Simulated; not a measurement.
# Tl2YCl6Na, a composed functional: a self-consistent calculation at fixed positions

Program: an electronic-structure code (development build), plane waves with its own PAW datasets. The cell is a known structure type with other elements put in, at an estimated volume. It was generated, and needn't be a real material.

## Input

Lengths are in Å, energies in eV and positions fractional. Keys for the starting density, mixing and convergence are left out.

```yaml
crystal:
  lattice:
    - [0.0, 5.128054, 5.128054]
    - [5.128054, 0.0, 5.128054]
    - [5.128054, 5.128054, 0.0]
  atoms:
    - { symbol: Tl, position: [0.25, 0.25, 0.25] }
    - { symbol: Tl, position: [0.75, 0.75, 0.75] }
    - { symbol: "Y", position: [0.0, 0.0, 0.0] }
    - { symbol: Cl, position: [0.7561, 0.2439, 0.2439] }
    - { symbol: Cl, position: [0.2439, 0.7561, 0.2439] }
    - { symbol: Cl, position: [0.2439, 0.7561, 0.7561] }
    - { symbol: Cl, position: [0.7561, 0.2439, 0.7561] }
    - { symbol: Cl, position: [0.2439, 0.2439, 0.7561] }
    - { symbol: Cl, position: [0.7561, 0.7561, 0.2439] }
    - { symbol: Na, position: [0.5, 0.5, 0.5] }
kpoints:
  mp_grid: { grid: [3, 3, 3], shift: [0.0, 0.0, 0.0] }
magnetization:
  spin_polarized: false
scf:
  occupations: { method: methfessel_paxton, width: 0.0517 }
  lower_state_search: "off"
hamiltonian:
  pseudopotentials: { kind: paw }
  xc: { exchange: { rpbe: 0.21, rpw86: 0.79 }, correlation: lyp }
basis:
  ecutwfc: 420
```

## Result

- Free energy: -34950.2579 eV per cell, -3495.0258 eV per atom (its zero depends on the PAW datasets)
- Energy extrapolated to zero smearing: -34950.2579 eV per cell
- Valence electrons: 88
- k-points at the start of the run: 4
- Spin: not polarised

Electrons near each atom are the smooth valence density's integral over a sphere (radii in Å: Tl 1.40, Y 1.40, Cl 1.28, Na 1.40). The spheres may overlap, only waves up to 11 Å⁻¹ are summed, and the values aren't ionic charges.

| Atom | Electrons |
|---|---|
| Tl 1 | 11.05 |
| Tl 2 | 11.05 |
| Y 3 | 9.09 |
| Cl 4 | 6.29 |
| Cl 5 | 6.29 |
| Cl 6 | 6.29 |
| Cl 7 | 6.29 |
| Cl 8 | 6.29 |
| Cl 9 | 6.29 |
| Na 10 | 8.43 |

Long-wave Fourier components of the smooth valence density, as its integral over the cell times exp(-iG·r), in electrons:

| h k l | d, Å | Re | Im |
|---|---|---|---|
| 0 0 1 | 5.921 | 1.91 | 0.00 |
| 0 1 0 | 5.921 | 1.91 | 0.00 |
| 1 0 0 | 5.921 | 1.91 | 0.00 |
| 1 1 1 | 5.921 | 1.91 | 0.00 |
| 0 1 1 | 5.128 | 7.05 | 0.00 |
| 1 0 1 | 5.128 | 7.05 | 0.00 |
| 1 1 0 | 5.128 | 7.05 | 0.00 |
| 1 2 1 | 3.626 | 20.9 | 0.00 |
| 2 1 1 | 3.626 | 20.9 | 0.00 |
| 0 1 -1 | 3.626 | 20.9 | 0.00 |
| 1 0 -1 | 3.626 | 20.9 | 0.00 |
| 1 1 2 | 3.626 | 20.9 | 0.00 |
| 1 -1 0 | 3.626 | 20.9 | 0.00 |
| 0 1 2 | 3.092 | -1.59 | 0.00 |

This state isn't known to be the ground state.
